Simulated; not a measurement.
# Cu4S8Y4, PBE +U: a self-consistent calculation at fixed positions

Program: an electronic-structure code (development build), plane waves with its own PAW datasets. The cell is strained, with displaced atoms. It was generated, and needn't be a real material.

## Input

Lengths are in Å, energies in eV and positions fractional. Keys for the starting density, mixing and convergence are left out.

```yaml
crystal:
  lattice:
    - [14.007529, 0.466291, 0.176135]
    - [0.137991, 3.911649, -0.000623]
    - [0.082363, -0.000985, 6.578535]
  atoms:
    - { symbol: Cu, position: [0.447957, 0.1932, 0.412622], spin: 1.0 }
    - { symbol: Cu, position: [0.045794, 0.797663, 0.891434], spin: 1.0 }
    - { symbol: Cu, position: [0.960619, 0.216257, 0.119311], spin: 1.0 }
    - { symbol: Cu, position: [0.550425, 0.78998, 0.698885], spin: 1.0 }
    - { symbol: S, position: [0.472804, 0.260854, 0.752497] }
    - { symbol: S, position: [0.029101, 0.759658, 0.243942] }
    - { symbol: S, position: [0.937655, 0.203061, 0.769592] }
    - { symbol: S, position: [0.523457, 0.712977, 0.222415] }
    - { symbol: "Y", position: [0.147078, 0.278266, 0.468549] }
    - { symbol: "Y", position: [0.362637, 0.792181, 0.98787] }
    - { symbol: "Y", position: [0.612962, 0.253133, 0.022455] }
    - { symbol: "Y", position: [0.862978, 0.83627, 0.520518] }
    - { symbol: S, position: [0.278412, 0.205474, 0.225121] }
    - { symbol: S, position: [0.219523, 0.719986, 0.730729] }
    - { symbol: S, position: [0.798637, 0.27778, 0.275846] }
    - { symbol: S, position: [0.72237, 0.71749, 0.801123] }
kpoints:
  mp_grid: { grid: [2, 5, 3], shift: [0.5, 0.0, 0.5] }
magnetization:
  spin_polarized: true
scf:
  occupations: { method: fermi_dirac }
  lower_state_search: "off"
hamiltonian:
  pseudopotentials: { kind: paw }
  xc: pbe
  hubbard:
    projectors: all-electron-ortho-atomic
    sites: [{ species: Cu, l: d, u_eff: 5.9 }]
basis:
  ecutwfc: 420
```

## Result

- Free energy: -49128.5773 eV per cell, -3070.5361 eV per atom (its zero depends on the PAW datasets)
- Energy extrapolated to zero smearing: -49128.5738 eV per cell
- Valence electrons: 168
- k-points at the start of the run: 15
- Spin: collinear, with every site's spin moment under 0.01 μB

Electrons near each atom are the smooth valence density's integral over a sphere (radii in Å: Cu 1.40, S 1.32, Y 1.40). The spheres may overlap, only waves up to 11 Å⁻¹ are summed, and the values aren't ionic charges.

| Atom | Electrons |
|---|---|
| Cu 1 | 18.38 |
| Cu 2 | 18.51 |
| Cu 3 | 18.79 |
| Cu 4 | 18.70 |
| S 5 | 5.62 |
| S 6 | 5.50 |
| S 7 | 5.44 |
| S 8 | 5.47 |
| Y 9 | 8.82 |
| Y 10 | 8.86 |
| Y 11 | 8.86 |
| Y 12 | 8.94 |
| S 13 | 5.48 |
| S 14 | 5.34 |
| S 15 | 5.37 |
| S 16 | 5.29 |

Long-wave Fourier components of the smooth valence density, as its integral over the cell times exp(-iG·r), in electrons:

| h k l | d, Å | Re | Im |
|---|---|---|---|
| 1 0 0 | 13.979 | -0.49 | -1.48 |
| 2 0 0 | 6.989 | 54.9 | 2.48 |
| 0 0 1 | 6.577 | 8.97 | 5.40 |
| 1 0 1 | 6.010 | 17.2 | -6.27 |
| 1 0 -1 | 5.894 | 25.5 | 11.3 |
| 2 0 1 | 4.851 | 31.9 | -4.22 |
| 2 0 -1 | 4.731 | -12.0 | -10.9 |
| 3 0 0 | 4.660 | -2.62 | 4.52 |
| 0 1 0 | 3.905 | 20.8 | -0.76 |
| 3 0 1 | 3.848 | 43.6 | 0.76 |
| 1 1 0 | 3.829 | 0.31 | -0.75 |
| 3 0 -1 | 3.758 | 53.6 | 12.5 |
| 1 -1 0 | 3.696 | 2.09 | 0.08 |
| 2 1 0 | 3.513 | 35.6 | 6.43 |

This state isn't known to be the ground state.
